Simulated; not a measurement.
# K2MnSSeO6, r2SCAN: a self-consistent calculation at fixed positions

Program: an electronic-structure code (development build), plane waves with its own PAW datasets. The cell is a crystal's, with a point defect. It was generated, and needn't be a real material.

## Input

Lengths are in Å, energies in eV and positions fractional. Keys for the starting density, mixing and convergence are left out.

```yaml
crystal:
  lattice:
    - [2.835656, 4.871958, -0.026947]
    - [-2.679157, 4.781603, -0.001679]
    - [-0.080168, -3.236168, 6.110575]
  atoms:
    - { symbol: K, position: [0.186919, 0.17026, 0.565988] }
    - { symbol: K, position: [0.810131, 0.779487, 0.420488] }
    - { symbol: Mn, position: [0.000279, 0.993117, 0.012049] }
    - { symbol: S, position: [0.615278, 0.648088, 0.882198] }
    - { symbol: Se, position: [0.368974, 0.374433, 0.114726] }
    - { symbol: O, position: [0.74672, 0.272942, 0.761436] }
    - { symbol: O, position: [0.741147, 0.763363, 0.784029] }
    - { symbol: O, position: [0.256649, 0.77841, 0.772406] }
    - { symbol: O, position: [0.249685, 0.713817, 0.227763] }
    - { symbol: O, position: [0.735046, 0.215358, 0.228256] }
    - { symbol: O, position: [0.251377, 0.250427, 0.234544] }
kpoints:
  mp_grid: { grid: [4, 4, 3], shift: [0.0, 0.0, 0.0] }
magnetization:
  spin_polarized: false
scf:
  occupations: { method: tetrahedron }
  lower_state_search: "off"
hamiltonian:
  pseudopotentials: { kind: paw }
  xc: r2scan
basis:
  ecutwfc: 500
```

## Result

- Free energy: -16782.0472 eV per cell, -1525.6407 eV per atom (its zero depends on the PAW datasets)
- Valence electrons: 91
- k-points at the start of the run: 26
- Spin: not polarised

Electrons near each atom are the smooth valence density's integral over a sphere (radii in Å: K 1.40, Mn 1.40, S 1.32, Se 1.40, O 0.95). The spheres may overlap, only waves up to 11 Å⁻¹ are summed, and the values aren't ionic charges.

| Atom | Electrons |
|---|---|
| K 1 | 7.87 |
| K 2 | 7.85 |
| Mn 3 | 14.27 |
| S 4 | 6.58 |
| Se 5 | 17.13 |
| O 6 | 5.63 |
| O 7 | 5.79 |
| O 8 | 5.69 |
| O 9 | 5.93 |
| O 10 | 5.75 |
| O 11 | 5.76 |

Long-wave Fourier components of the smooth valence density, as its integral over the cell times exp(-iG·r), in electrons:

| h k l | d, Å | Re | Im |
|---|---|---|---|
| 0 0 1 | 6.101 | 18.5 | -7.85 |
| 1 0 0 | 4.680 | 4.67 | -7.00 |
| 1 1 -1 | 4.672 | 1.88 | 8.67 |
| 0 1 0 | 4.577 | 6.06 | -5.07 |
| 1 0 -1 | 4.308 | 11.9 | -7.48 |
| 1 1 0 | 4.258 | 11.7 | 9.12 |
| 0 1 -1 | 4.187 | 12.7 | -8.24 |
| 1 1 -2 | 3.330 | -12.2 | 3.70 |
| 1 0 1 | 3.312 | -11.7 | -1.88 |
| 0 1 1 | 3.294 | -10.6 | 1.09 |
| 0 0 2 | 3.050 | -7.67 | -8.90 |
| 1 0 -2 | 2.938 | 30.3 | -5.19 |
| 1 1 1 | 2.908 | 31.4 | 8.43 |
| 0 1 -2 | 2.886 | 29.6 | -3.87 |

This state isn't known to be the ground state.
